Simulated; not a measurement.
# HRb, r2SCAN: a self-consistent calculation at fixed positions

Program: an electronic-structure code (development build), plane waves with its own PAW datasets. The cell is a known structure type with other elements put in, then strained and with its atoms displaced. It was generated, and needn't be a real material.

## Input

Lengths are in Å, energies in eV and positions fractional. Keys for the starting density, mixing and convergence are left out.

```yaml
crystal:
  lattice:
    - [0.020131, 3.249329, 3.250107]
    - [3.326963, -0.000926, 3.271164]
    - [3.290693, 3.234115, 0.035345]
  atoms:
    - { symbol: H, position: [0.044274, 0.97917, 0.996916] }
    - { symbol: Rb, position: [0.516004, 0.4359, 0.57382] }
kpoints:
  mp_grid: { grid: [5, 5, 5], shift: [0.5, 0.0, 0.0] }
magnetization:
  spin_polarized: false
scf:
  occupations: { method: cold, width: 0.0528 }
  lower_state_search: "off"
hamiltonian:
  pseudopotentials: { kind: paw }
  xc: r2scan
basis:
  ecutwfc: 500
```

## Result

- Free energy: -3294.3369 eV per cell, -1647.1685 eV per atom (its zero depends on the PAW datasets)
- Energy extrapolated to zero smearing: -3294.3369 eV per cell
- Valence electrons: 10
- k-points at the start of the run: 63
- Spin: not polarised

Electrons near each atom are the smooth valence density's integral over a sphere (radii in Å: H 0.66, Rb 1.40). The spheres may overlap, only waves up to 11 Å⁻¹ are summed, and the values aren't ionic charges.

| Atom | Electrons |
|---|---|
| H 1 | 0.58 |
| Rb 2 | 7.44 |

Long-wave Fourier components of the smooth valence density, as the integral over the cell of the density times exp(-iG·r), in electrons:

| h k l | d, Å | Re | Im |
|---|---|---|---|
| 0 1 0 | 3.787 | -3.90 | -1.95 |
| 1 1 1 | 3.786 | -4.25 | 0.73 |
| 1 0 0 | 3.756 | -4.29 | 0.25 |
| 0 0 1 | 3.732 | -3.71 | 2.37 |
| 0 1 1 | 3.298 | 5.60 | -0.15 |
| 1 1 0 | 3.243 | 5.30 | 1.23 |
| 1 0 1 | 3.242 | 4.77 | -2.69 |
| 1 2 1 | 2.333 | 3.22 | 0.66 |
| 1 -1 0 | 2.318 | 2.88 | -1.52 |
| 1 1 2 | 2.306 | 2.71 | -1.63 |
| 2 1 1 | 2.298 | 3.06 | -0.90 |
| 1 0 -1 | 2.293 | 2.99 | 0.78 |
| 0 1 -1 | 2.288 | 2.24 | 2.06 |
| 0 2 1 | 1.994 | -1.34 | -0.50 |

This state isn't known to be the ground state.
